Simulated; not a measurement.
# Ag2Mg2As2, PBE: a self-consistent calculation at fixed positions

Program: an electronic-structure code (development build), plane waves with its own PAW datasets. The cell is strained, with displaced atoms. It was generated, and needn't be a real material.

## Input

Lengths are in Å, energies in eV and positions fractional. Keys for the starting density, mixing and convergence are left out.

```yaml
crystal:
  lattice:
    - [-3.12339, 6.09846, 2.974036]
    - [3.153249, -0.05063, 3.105155]
    - [3.115377, 3.051602, -0.012757]
  atoms:
    - { symbol: Ag, position: [0.121069, 0.365118, 0.20587] }
    - { symbol: Ag, position: [0.64019, 0.902897, 0.225218] }
    - { symbol: Mg, position: [0.984312, 0.978395, 0.995159] }
    - { symbol: Mg, position: [0.502241, 0.50988, 0.006681] }
    - { symbol: As, position: [0.216076, 0.75618, 0.533493] }
    - { symbol: As, position: [0.761808, 0.23918, 0.539971] }
kpoints:
  mp_grid: { grid: [3, 5, 5], shift: [0.5, 0.0, 0.0] }
magnetization:
  spin_polarized: false
scf:
  occupations: { method: fermi_dirac }
  lower_state_search: "off"
hamiltonian:
  pseudopotentials: { kind: paw }
  xc: pbe
basis:
  ecutwfc: 420
```

## Result

- Free energy: -28741.4931 eV per cell, -4790.2489 eV per atom (its zero depends on the PAW datasets)
- Energy extrapolated to zero smearing: -28741.4779 eV per cell
- Valence electrons: 88
- k-points at the start of the run: 38
- Spin: not polarised

Electrons near each atom are the smooth valence density's integral over a sphere (radii in Å: Ag 1.40, Mg 1.40, As 1.40). The spheres may overlap, only waves up to 11 Å⁻¹ are summed, and the values aren't ionic charges.

| Atom | Electrons |
|---|---|
| Ag 1 | 18.40 |
| Ag 2 | 18.31 |
| Mg 3 | 9.11 |
| Mg 4 | 8.90 |
| As 5 | 14.12 |
| As 6 | 14.17 |

Long-wave Fourier components of the smooth valence density, as the integral over the cell of the density times exp(-iG·r), in electrons:

| h k l | d, Å | Re | Im |
|---|---|---|---|
| 1 0 0 | 7.050 | 5.44 | 2.72 |
| 0 1 0 | 3.761 | 3.49 | -1.00 |
| 0 1 1 | 3.759 | -3.78 | -1.95 |
| 1 0 1 | 3.715 | -0.84 | 0.06 |
| 1 -1 0 | 3.627 | -7.43 | 27.2 |
| 0 0 1 | 3.568 | -0.55 | -22.4 |
| 1 1 1 | 3.547 | -10.5 | 31.4 |
| 2 0 0 | 3.525 | -8.12 | -29.3 |
| 1 -1 -1 | 3.126 | 8.57 | 10.9 |
| 1 1 0 | 3.078 | 9.18 | 5.15 |
| 2 0 1 | 3.062 | 8.47 | -4.32 |
| 2 -1 0 | 2.867 | -6.51 | -0.56 |
| 1 0 -1 | 2.830 | -2.26 | -0.42 |
| 2 1 1 | 2.791 | -10.6 | 8.24 |

This state isn't known to be the ground state.
